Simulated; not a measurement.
# CuCd2P2Se8, a composed functional: a self-consistent calculation at fixed positions

Program: an electronic-structure code (development build), plane waves with its own PAW datasets. The cell is a known structure type with other elements put in, then strained and with its atoms displaced. It was generated, and needn't be a real material.

## Input

Lengths are in Å, energies in eV and positions fractional. Keys for the starting density, mixing and convergence are left out.

```yaml
crystal:
  lattice:
    - [5.682903, -0.074777, 0.021744]
    - [2.186958, 6.530541, 0.164903]
    - [0.511091, 2.418402, 8.135064]
  atoms:
    - { symbol: Cu, position: [0.00222, 0.002879, 0.011539] }
    - { symbol: Cd, position: [0.286674, 0.275057, 0.303555] }
    - { symbol: Cd, position: [0.720137, 0.712464, 0.694506] }
    - { symbol: P, position: [0.382033, 0.29667, 0.798621] }
    - { symbol: P, position: [0.622264, 0.682409, 0.214078] }
    - { symbol: Se, position: [0.796602, 0.386672, 0.328034] }
    - { symbol: Se, position: [0.194214, 0.615392, 0.663751] }
    - { symbol: Se, position: [0.318829, 0.68522, 0.159519] }
    - { symbol: Se, position: [0.706473, 0.310462, 0.831954] }
    - { symbol: Se, position: [0.243276, 0.222802, 0.994283] }
    - { symbol: Se, position: [0.753651, 0.789174, 0.014861] }
    - { symbol: Se, position: [0.401397, 0.129802, 0.64482] }
    - { symbol: Se, position: [0.627167, 0.866161, 0.341573] }
kpoints:
  mp_grid: { grid: [4, 3, 3], shift: [0.5, 0.0, 0.0] }
magnetization:
  spin_polarized: false
scf:
  occupations: { method: fermi_dirac }
  lower_state_search: "off"
hamiltonian:
  pseudopotentials: { kind: paw }
  xc:
    exchange: { pbe: { weight: 1.0, kappa: 0.486, mu: 0.1574 } }
    correlation: pbe
basis:
  ecutwfc: 420
```

## Result

- Free energy: -67925.9832 eV per cell, -5225.0756 eV per atom (its zero depends on the PAW datasets)
- Energy extrapolated to zero smearing: -67925.9261 eV per cell
- Valence electrons: 197
- k-points at the start of the run: 18
- Spin: not polarised

Electrons near each atom are the smooth valence density's integral over a sphere (radii in Å: Cu 1.40, Cd 1.40, P 1.39, Se 1.40). The spheres may overlap, only waves up to 11 Å⁻¹ are summed, and the values aren't ionic charges.

| Atom | Electrons |
|---|---|
| Cu 1 | 18.70 |
| Cd 2 | 18.63 |
| Cd 3 | 18.65 |
| P 4 | 7.27 |
| P 5 | 8.02 |
| Se 6 | 15.43 |
| Se 7 | 15.21 |
| Se 8 | 15.71 |
| Se 9 | 15.54 |
| Se 10 | 15.78 |
| Se 11 | 15.69 |
| Se 12 | 15.38 |
| Se 13 | 15.46 |

Long-wave Fourier components of the smooth valence density, as its integral over the cell times exp(-iG·r), in electrons:

| h k l | d, Å | Re | Im |
|---|---|---|---|
| 0 0 1 | 8.073 | 21.0 | -3.03 |
| 0 1 0 | 6.240 | 0.54 | -0.70 |
| 0 1 1 | 5.895 | 18.1 | -2.39 |
| 1 0 0 | 5.409 | -16.1 | 2.94 |
| 1 1 0 | 4.881 | -32.2 | 0.02 |
| 1 1 1 | 4.620 | 8.35 | -2.12 |
| 1 0 -1 | 4.576 | 31.0 | -1.63 |
| 1 0 1 | 4.415 | 11.5 | -0.01 |
| 0 1 -1 | 4.333 | 19.1 | 1.61 |
| 0 0 2 | 4.036 | -21.0 | -5.76 |
| 0 1 2 | 3.998 | 78.4 | -1.81 |
| 1 1 -1 | 3.841 | 37.2 | -2.20 |
| 1 -1 0 | 3.586 | 33.8 | 0.04 |
| 1 -1 -1 | 3.556 | 7.28 | 9.35 |

This state isn't known to be the ground state.
